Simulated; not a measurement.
# Sr2Cl4O8, PBE: a self-consistent calculation at fixed positions

Program: an electronic-structure code (development build), plane waves with its own PAW datasets. The cell is a slab in vacuum. It was generated, and needn't be a real material.

## Input

Lengths are in Å, energies in eV and positions fractional. Keys for the starting density, mixing and convergence are left out.

```yaml
crystal:
  lattice:
    - [8.472942, 0.0, 0.0]
    - [2.413783, 6.972122, 0.0]
    - [0.0, 0.0, 19.40332246]
  atoms:
    - { symbol: Sr, position: [0.596616, 0.693545, 0.56267792] }
    - { symbol: Sr, position: [0.09155, 0.673146, 0.57073312] }
    - { symbol: Cl, position: [0.299887, 0.903688, 0.4170448] }
    - { symbol: Cl, position: [0.437966, 0.230308, 0.50426013] }
    - { symbol: Cl, position: [0.950354, 0.259106, 0.50114123] }
    - { symbol: Cl, position: [0.778739, 0.895541, 0.42673898] }
    - { symbol: O, position: [0.191093, 0.756819, 0.43349108] }
    - { symbol: O, position: [0.403985, 0.436854, 0.54667489] }
    - { symbol: O, position: [0.429818, 0.311215, 0.41532348] }
    - { symbol: O, position: [0.462971, 0.78511, 0.44428733] }
    - { symbol: O, position: [0.064913, 0.384288, 0.49344531] }
    - { symbol: O, position: [0.264862, 0.894812, 0.58467653] }
    - { symbol: O, position: [0.811647, 0.835503, 0.5060517] }
    - { symbol: O, position: [0.77908, 0.371143, 0.48873265] }
kpoints:
  mp_grid: { grid: [3, 3, 1], shift: [0.5, 0.5, 0.0] }
magnetization:
  spin_polarized: false
scf:
  occupations: { method: fermi_dirac }
hamiltonian:
  pseudopotentials: { kind: paw }
  xc: pbe
basis:
  ecutwfc: 420
```

## Result

- Free energy: -15929.7312 eV per cell, -1137.8379 eV per atom (its zero depends on the PAW datasets)
- Energy extrapolated to zero smearing: -15929.5146 eV per cell
- Valence electrons: 96
- k-points at the start of the run: 5
- Spin: not polarised

Electrons near each atom are the smooth valence density's integral over a sphere (radii in Å: Sr 1.40, Cl 1.28, O 0.95). The spheres may overlap, only waves up to 11 Å⁻¹ are summed, and the values aren't ionic charges.

| Atom | Electrons |
|---|---|
| Sr 1 | 7.94 |
| Sr 2 | 7.96 |
| Cl 3 | 7.39 |
| Cl 4 | 6.50 |
| Cl 5 | 7.95 |
| Cl 6 | 6.59 |
| O 7 | 5.55 |
| O 8 | 5.61 |
| O 9 | 5.35 |
| O 10 | 5.87 |
| O 11 | 5.75 |
| O 12 | 5.38 |
| O 13 | 5.74 |
| O 14 | 5.93 |

Long-wave Fourier components of the smooth valence density, as its integral over the cell times exp(-iG·r), in electrons:

| h k l | d, Å | Re | Im |
|---|---|---|---|
| 0 0 1 | 19.403 | -88.6 | -1.89 |
| 0 0 2 | 9.702 | 68.9 | 3.05 |
| 1 0 0 | 8.007 | -6.16 | -9.92 |
| 1 0 1 | 7.401 | 5.38 | 10.2 |
| 1 0 -1 | 7.401 | 4.46 | 5.21 |
| 0 1 0 | 6.972 | -2.95 | 14.3 |
| 0 1 1 | 6.561 | 1.21 | -16.4 |
| 0 1 -1 | 6.561 | 6.34 | -6.72 |
| 0 0 3 | 6.468 | -42.7 | -3.04 |
| 1 1 0 | 6.395 | 2.40 | -0.61 |
| 1 0 2 | 6.175 | -2.31 | -5.76 |
| 1 0 -2 | 6.175 | -0.88 | 2.11 |
| 1 1 1 | 6.074 | -0.03 | 1.04 |
| 1 1 -1 | 6.074 | -2.96 | 0.32 |

This state isn't known to be the ground state.
